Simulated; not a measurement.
# K2SeBr5Cl, a composed functional: a self-consistent calculation at fixed positions

Program: an electronic-structure code (development build), plane waves with its own PAW datasets. The cell is a crystal's, with a point defect. It was generated, and needn't be a real material.

## Input

Lengths are in Å, energies in eV and positions fractional. Keys for the starting density, mixing and convergence are left out.

```yaml
crystal:
  lattice:
    - [-0.078652, 5.110789, 5.260864]
    - [5.073099, -0.001196, 5.183409]
    - [5.2296, 5.189834, -0.157696]
  atoms:
    - { symbol: K, position: [0.249456, 0.252655, 0.232371] }
    - { symbol: K, position: [0.742908, 0.734127, 0.773298] }
    - { symbol: Se, position: [0.040123, 0.998646, 0.974444] }
    - { symbol: Br, position: [0.722343, 0.261628, 0.264518] }
    - { symbol: Br, position: [0.266927, 0.749379, 0.242366] }
    - { symbol: Br, position: [0.224904, 0.765662, 0.766746] }
    - { symbol: Cl, position: [0.728339, 0.230825, 0.772633] }
    - { symbol: Br, position: [0.263201, 0.260915, 0.750727] }
    - { symbol: Br, position: [0.74811, 0.748404, 0.235547] }
kpoints:
  mp_grid: { grid: [2, 2, 2], shift: [0, 0, 0] }
magnetization:
  spin_polarized: false
scf:
  occupations: { method: fermi_dirac, width: 0.05 }
hamiltonian:
  pseudopotentials: { kind: paw }
  xc:
    exchange: pbe
    correlation: pbe
    exx: { coeff: 0.164, omega: 0.133 }
basis:
  ecutwfc: 420
```

## Result

The hybrid ran on the mesh above. Its free energy and density were then corrected to a 3×3×3 mesh, by adding the change that a PBE run showed between the two meshes.

- Free energy: -23555.9456 eV per cell, -2617.3273 eV per atom (its zero depends on the PAW datasets)
- Valence electrons: 76
- k-points at the start of the run: 8
- Spin: not polarised

Electrons near each atom are the smooth valence density's integral over a sphere (radii in Å: K 1.40, Se 1.40, Br 1.40, Cl 1.28). The spheres may overlap, only waves up to 11 Å⁻¹ are summed, and the values aren't ionic charges.

| Atom | Electrons |
|---|---|
| K 1 | 7.78 |
| K 2 | 7.78 |
| Se 3 | 14.70 |
| Br 4 | 6.02 |
| Br 5 | 6.03 |
| Br 6 | 6.12 |
| Cl 7 | 6.13 |
| Br 8 | 6.02 |
| Br 9 | 5.99 |

Long-wave Fourier components of the smooth valence density, as its integral over the cell times exp(-iG·r), in electrons:

| h k l | d, Å | Re | Im |
|---|---|---|---|
| 0 0 1 | 6.169 | 17.7 | 2.23 |
| 1 0 0 | 6.045 | 11.3 | -2.79 |
| 1 1 1 | 5.929 | 11.1 | -0.89 |
| 0 1 0 | 5.929 | 13.6 | -0.38 |
| 1 1 0 | 5.296 | 9.85 | -1.77 |
| 0 1 1 | 5.186 | 10.3 | 4.17 |
| 1 0 1 | 5.150 | 9.44 | -0.23 |
| 1 0 -1 | 3.791 | 15.3 | -5.19 |
| 0 1 -1 | 3.720 | 15.0 | -1.43 |
| 1 1 2 | 3.681 | 14.8 | 2.47 |
| 2 1 1 | 3.665 | 14.6 | -2.05 |
| 1 -1 0 | 3.628 | 14.9 | -4.90 |
| 1 2 1 | 3.626 | 16.1 | 2.16 |
| 1 1 -1 | 3.238 | 10.1 | -4.91 |

This state isn't known to be the ground state.
